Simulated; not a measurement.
# Ni4Si2O8, PBE +U: a self-consistent calculation at fixed positions

Program: an electronic-structure code (development build), plane waves with its own PAW datasets. The cell matches entry 9005829 of the Crystallography Open Database, at 1.050 times its volume per atom.

## Input

Lengths are in Å, energies in eV and positions fractional. Keys for the starting density, mixing and convergence are left out.

```yaml
crystal:
  lattice:
    - [0.0, 4.10999978, 4.10999978]
    - [4.10999978, 0.0, 4.10999978]
    - [4.10999978, 4.10999978, 0.0]
  atoms:
    - { symbol: Ni, position: [0.625, 0.625, 0.625] }
    - { symbol: Ni, position: [0.125, 0.625, 0.625] }
    - { symbol: Ni, position: [0.625, 0.625, 0.125] }
    - { symbol: Ni, position: [0.625, 0.125, 0.625] }
    - { symbol: Si, position: [0.0, 0.0, 0.0] }
    - { symbol: Si, position: [0.25, 0.25, 0.25] }
    - { symbol: O, position: [0.368, 0.368, 0.368] }
    - { symbol: O, position: [0.354, 0.882, 0.882] }
    - { symbol: O, position: [0.368, 0.368, 0.896] }
    - { symbol: O, position: [0.882, 0.354, 0.882] }
    - { symbol: O, position: [0.896, 0.368, 0.368] }
    - { symbol: O, position: [0.882, 0.882, 0.882] }
    - { symbol: O, position: [0.368, 0.896, 0.368] }
    - { symbol: O, position: [0.882, 0.882, 0.354] }
kpoints:
  mp_grid: { grid: [4, 4, 4], shift: [0.0, 0.0, 0.0] }
magnetization:
  spin_polarized: true
scf:
  occupations: { method: gaussian, width: 0.0375 }
hamiltonian:
  pseudopotentials: { kind: paw }
  xc: pbe
  hubbard:
    projectors: all-electron-ortho-atomic
    sites: [{ species: Ni, l: d, u_eff: 1.69 }]
basis:
  ecutwfc: 420
```

## Result

- Free energy: -29169.8414 eV per cell, -2083.5601 eV per atom (its zero depends on the PAW datasets)
- Energy extrapolated to zero smearing: -29169.8414 eV per cell
- Valence electrons: 128
- k-points at the start of the run: 8
- Spin: collinear
- Total spin moment of the cell: about 8.0 μB

Electrons near each atom are the smooth valence density's integral over a sphere (radii in Å: Ni 1.38, Si 1.40, O 0.95). The spheres may overlap, only waves up to 11 Å⁻¹ are summed, and the values aren't ionic charges. The spin moments are the program's own, from other spheres that don't overlap.

| Atom | Electrons | Spin moment, μB |
|---|---|---|
| Ni 1 | 17.46 | 1.62 |
| Ni 2 | 17.46 | 1.62 |
| Ni 3 | 17.46 | 1.62 |
| Ni 4 | 17.46 | 1.62 |
| Si 5 | 6.36 | 0.01 |
| Si 6 | 6.36 | 0.01 |
| O 7 | 5.78 | 0.14 |
| O 8 | 5.78 | 0.14 |
| O 9 | 5.78 | 0.14 |
| O 10 | 5.78 | 0.14 |
| O 11 | 5.78 | 0.14 |
| O 12 | 5.78 | 0.14 |
| O 13 | 5.78 | 0.14 |
| O 14 | 5.78 | 0.14 |

Long-wave Fourier components of the smooth valence density, as its integral over the cell times exp(-iG·r), in electrons:

| h k l | d, Å | Re | Im |
|---|---|---|---|
| 0 1 0 | 4.746 | -18.0 | 18.0 |
| 1 0 0 | 4.746 | -18.0 | 18.0 |
| 1 1 1 | 4.746 | -18.0 | -18.0 |
| 0 0 1 | 4.746 | -18.0 | 18.0 |
| 1 2 1 | 2.906 | 1.82 | 0.00 |
| 1 -1 0 | 2.906 | 1.82 | 0.00 |
| 2 1 1 | 2.906 | 1.82 | 0.00 |
| 0 1 -1 | 2.906 | 1.82 | 0.00 |
| 1 0 -1 | 2.906 | 1.82 | 0.00 |
| 1 1 2 | 2.906 | 1.82 | 0.00 |
| 1 2 2 | 2.478 | 18.2 | -18.2 |
| 1 -1 1 | 2.478 | 18.2 | -18.2 |
| 1 -1 -1 | 2.478 | 18.2 | 18.2 |
| 2 1 2 | 2.478 | 18.2 | -18.2 |

This state isn't known to be the ground state.
